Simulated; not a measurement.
# Y2Ge2K2S8, a composed functional: a self-consistent calculation at fixed positions

Program: an electronic-structure code (development build), plane waves with its own PAW datasets. The cell is strained, with displaced atoms. It was generated, and needn't be a real material.

## Input

Lengths are in Å, energies in eV and positions fractional. Keys for the starting density, mixing and convergence are left out.

```yaml
crystal:
  lattice:
    - [6.456947, -0.005822, 0.007209]
    - [-0.006015, 6.60397, 0.025809]
    - [-2.674108, 0.034237, 8.084184]
  atoms:
    - { symbol: "Y", position: [0.238954, 0.489595, 0.548248] }
    - { symbol: "Y", position: [0.791329, 0.98191, 0.458163] }
    - { symbol: Ge, position: [0.78105, 0.48909, 0.671238] }
    - { symbol: Ge, position: [0.222441, 0.014777, 0.322946] }
    - { symbol: K, position: [0.247155, 0.505192, 0.065986] }
    - { symbol: K, position: [0.727445, 0.001929, 0.935377] }
    - { symbol: S, position: [0.592741, 0.510857, 0.843875] }
    - { symbol: S, position: [0.416832, 0.034161, 0.172396] }
    - { symbol: S, position: [0.019187, 0.769244, 0.697585] }
    - { symbol: S, position: [0.936054, 0.272814, 0.271176] }
    - { symbol: S, position: [0.986685, 0.232496, 0.692798] }
    - { symbol: S, position: [0.005982, 0.738507, 0.304399] }
    - { symbol: S, position: [0.570576, 0.602044, 0.40649] }
    - { symbol: S, position: [0.425643, 0.095221, 0.57071] }
kpoints:
  mp_grid: { grid: [3, 3, 3], shift: [0.0, 0.0, 0.0] }
magnetization:
  spin_polarized: false
scf:
  occupations: { method: fermi_dirac }
  lower_state_search: "off"
hamiltonian:
  pseudopotentials: { kind: paw }
  xc: { exchange: r2scan, correlation: pbesol }
basis:
  ecutwfc: 500
```

## Result

- Free energy: -26730.1513 eV per cell, -1909.2965 eV per atom (its zero depends on the PAW datasets)
- Energy extrapolated to zero smearing: -26730.1513 eV per cell
- Valence electrons: 116
- k-points at the start of the run: 14
- Spin: not polarised

Electrons near each atom are the smooth valence density's integral over a sphere (radii in Å: Y 1.40, Ge 1.40, K 1.40, S 1.32). The spheres may overlap, only waves up to 11 Å⁻¹ are summed, and the values aren't ionic charges.

| Atom | Electrons |
|---|---|
| Y 1 | 8.71 |
| Y 2 | 8.88 |
| Ge 3 | 13.32 |
| Ge 4 | 13.45 |
| K 5 | 7.82 |
| K 6 | 7.82 |
| S 7 | 5.40 |
| S 8 | 5.53 |
| S 9 | 5.47 |
| S 10 | 5.34 |
| S 11 | 5.56 |
| S 12 | 5.47 |
| S 13 | 5.37 |
| S 14 | 5.48 |

Long-wave Fourier components of the smooth valence density, as the integral over the cell of the density times exp(-iG·r), in electrons:

| h k l | d, Å | Re | Im |
|---|---|---|---|
| 0 0 1 | 8.087 | -25.6 | -1.24 |
| 0 1 0 | 6.604 | 0.08 | -1.97 |
| 1 0 0 | 6.133 | 8.48 | 1.38 |
| 1 0 -1 | 5.846 | 15.3 | -0.16 |
| 0 1 1 | 5.135 | 0.81 | -22.5 |
| 0 1 -1 | 5.096 | -2.03 | 21.6 |
| 1 1 0 | 4.495 | -1.32 | -1.85 |
| 1 -1 0 | 4.492 | 1.46 | -3.10 |
| 1 -1 -1 | 4.388 | -4.79 | 10.2 |
| 1 1 -1 | 4.367 | 2.72 | 6.99 |
| 1 0 1 | 4.283 | -27.8 | 0.33 |
| 0 0 2 | 4.043 | -5.19 | -1.45 |
| 1 0 -2 | 4.000 | -8.13 | 2.12 |
| 1 1 1 | 3.601 | -0.74 | 8.75 |

This state isn't known to be the ground state.
